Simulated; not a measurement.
# Au4Fe4Sc2O2Cl2, r2SCAN: a self-consistent calculation at fixed positions

Program: an electronic-structure code (development build), plane waves with its own PAW datasets. The cell is a stack of two films. It was generated, and needn't be a real material.

## Input

Lengths are in Å, energies in eV and positions fractional. Keys for the starting density, mixing and convergence are left out.

```yaml
crystal:
  lattice:
    - [3.254612, 0.062342, 0.013964]
    - [-0.062342, -3.450297, 0.074309]
    - [0.079961, -0.4255, 20.287806]
  atoms:
    - { symbol: Au, position: [0.718879, 0.457514, 0.030561] }
    - { symbol: Au, position: [0.78236, 0.464907, 0.159386] }
    - { symbol: Au, position: [0.683352, 0.404013, 0.303436] }
    - { symbol: Au, position: [0.73294, 0.463713, 0.419677] }
    - { symbol: Fe, position: [0.292449, 0.927466, 0.093692] }
    - { symbol: Fe, position: [0.157191, 0.953634, 0.218372] }
    - { symbol: Fe, position: [0.222719, 0.854246, 0.348954] }
    - { symbol: Fe, position: [0.176747, 0.955208, 0.516967] }
    - { symbol: Sc, position: [0.408057, 0.063376, 0.936814] }
    - { symbol: Sc, position: [0.840517, 0.530679, 0.803026] }
    - { symbol: O, position: [0.776119, 0.06424, 0.864923] }
    - { symbol: O, position: [0.365422, 0.53908, 0.871656] }
    - { symbol: Cl, position: [0.444167, 0.030388, 0.72319] }
    - { symbol: Cl, position: [0.947428, 0.570114, 0.60286] }
kpoints:
  mp_grid: { grid: [6, 5, 1], shift: [0.0, 0.0, 0.0] }
magnetization:
  spin_polarized: false
scf:
  occupations: { method: fermi_dirac }
  lower_state_search: "off"
hamiltonian:
  pseudopotentials: { kind: paw }
  xc: r2scan
basis:
  ecutwfc: 500
```

## Result

- Free energy: -78180.6595 eV per cell, -5584.3328 eV per atom (its zero depends on the PAW datasets)
- Energy extrapolated to zero smearing: -78180.3606 eV per cell
- Valence electrons: 188
- k-points at the start of the run: 16
- Spin: not polarised

Electrons near each atom are the smooth valence density's integral over a sphere (radii in Å: Au 1.40, Fe 1.40, Sc 1.40, O 0.95, Cl 1.28). The spheres may overlap, only waves up to 11 Å⁻¹ are summed, and the values aren't ionic charges.

| Atom | Electrons |
|---|---|
| Au 1 | 18.06 |
| Au 2 | 18.11 |
| Au 3 | 18.19 |
| Au 4 | 18.01 |
| Fe 5 | 15.63 |
| Fe 6 | 15.60 |
| Fe 7 | 15.83 |
| Fe 8 | 15.01 |
| Sc 9 | 10.02 |
| Sc 10 | 9.74 |
| O 11 | 5.79 |
| O 12 | 5.74 |
| Cl 13 | 6.24 |
| Cl 14 | 6.18 |

Long-wave Fourier components of the smooth valence density, as its integral over the cell times exp(-iG·r), in electrons:

| h k l | d, Å | Re | Im |
|---|---|---|---|
| 0 0 1 | 20.273 | 12.2 | -47.6 |
| 0 0 2 | 10.137 | 0.20 | 11.3 |
| 0 0 3 | 6.758 | -8.45 | -10.4 |
| 0 0 4 | 5.068 | -10.2 | -15.3 |
| 0 0 5 | 4.055 | -3.52 | 5.39 |
| 0 1 0 | 3.446 | -7.09 | 4.34 |
| 0 1 1 | 3.422 | -0.62 | -2.91 |
| 0 0 6 | 3.379 | 9.75 | -14.9 |
| 0 1 -1 | 3.374 | -6.00 | -12.0 |
| 0 1 2 | 3.306 | 6.41 | -9.19 |
| 1 0 0 | 3.253 | -0.10 | 7.57 |
| 0 1 -2 | 3.221 | -1.86 | 8.44 |
| 1 0 1 | 3.216 | -13.4 | 4.15 |
| 1 0 -1 | 3.207 | -14.3 | 12.0 |

This state isn't known to be the ground state.
